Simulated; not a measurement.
# V4O5FNa, LDA: a self-consistent calculation at fixed positions

Program: an electronic-structure code (development build), plane waves with its own PAW datasets. The cell is disordered. It was generated, and needn't be a real material.

## Input

Lengths are in Å, energies in eV and positions fractional. Keys for the starting density, mixing and convergence are left out.

```yaml
crystal:
  lattice:
    - [5.127023, 0.698789, 0.084149]
    - [-0.210218, 5.365003, 0.101683]
    - [-0.239977, 0.477006, 4.67993]
  atoms:
    - { symbol: V, position: [0.42686, 0.409425, 0.550807] }
    - { symbol: V, position: [0.824415, 0.702502, 0.055107] }
    - { symbol: O, position: [0.228557, 0.741575, 0.200106] }
    - { symbol: V, position: [0.686337, 0.942722, 0.517052] }
    - { symbol: V, position: [0.196638, 0.882841, 0.700666] }
    - { symbol: F, position: [0.810053, 0.134092, 0.863655] }
    - { symbol: O, position: [0.900952, 0.332063, 0.609908] }
    - { symbol: O, position: [0.026877, 0.593358, 0.47579] }
    - { symbol: O, position: [0.474247, 0.512211, 0.986819] }
    - { symbol: O, position: [0.598223, 0.232498, 0.146673] }
    - { symbol: Na, position: [0.156332, 0.248912, 0.086775] }
kpoints:
  mp_grid: { grid: [4, 4, 4], shift: [0.5, 0.5, 0.5] }
magnetization:
  spin_polarized: false
scf:
  occupations: { method: fermi_dirac }
  lower_state_search: "off"
hamiltonian:
  pseudopotentials: { kind: paw }
  xc: lda
basis:
  ecutwfc: 420
```

## Result

- Free energy: -16460.6321 eV per cell, -1496.4211 eV per atom (its zero depends on the PAW datasets)
- Energy extrapolated to zero smearing: -16460.4045 eV per cell
- Valence electrons: 98
- k-points at the start of the run: 32
- Spin: not polarised

Electrons near each atom are the smooth valence density's integral over a sphere (radii in Å: V 1.40, O 0.95, F 0.96, Na 1.40). The spheres may overlap, only waves up to 11 Å⁻¹ are summed, and the values aren't ionic charges.

| Atom | Electrons |
|---|---|
| V 1 | 11.88 |
| V 2 | 11.97 |
| O 3 | 5.47 |
| V 4 | 12.05 |
| V 5 | 11.92 |
| F 6 | 6.74 |
| O 7 | 5.51 |
| O 8 | 5.55 |
| O 9 | 5.50 |
| O 10 | 5.51 |
| Na 11 | 8.54 |

Long-wave Fourier components of the smooth valence density, as its integral over the cell times exp(-iG·r), in electrons:

| h k l | d, Å | Re | Im |
|---|---|---|---|
| 0 1 0 | 5.303 | -1.85 | 1.93 |
| 1 0 0 | 5.148 | 1.75 | 3.12 |
| 0 0 1 | 4.673 | -2.29 | 5.39 |
| 1 1 0 | 3.893 | 5.89 | 14.4 |
| 0 1 1 | 3.745 | -0.55 | 6.11 |
| 1 -1 0 | 3.523 | 3.13 | -0.40 |
| 1 0 -1 | 3.518 | 4.50 | 0.43 |
| 1 0 1 | 3.405 | 4.81 | 4.16 |
| 0 1 -1 | 3.308 | -3.47 | -8.45 |
| 1 1 1 | 3.094 | 5.17 | 3.61 |
| 1 -1 -1 | 2.967 | 11.7 | -2.48 |
| 1 1 -1 | 2.897 | -4.90 | -20.6 |
| 1 -1 1 | 2.681 | 8.35 | -6.52 |
| 0 2 0 | 2.652 | -8.19 | 7.77 |

This state isn't known to be the ground state.
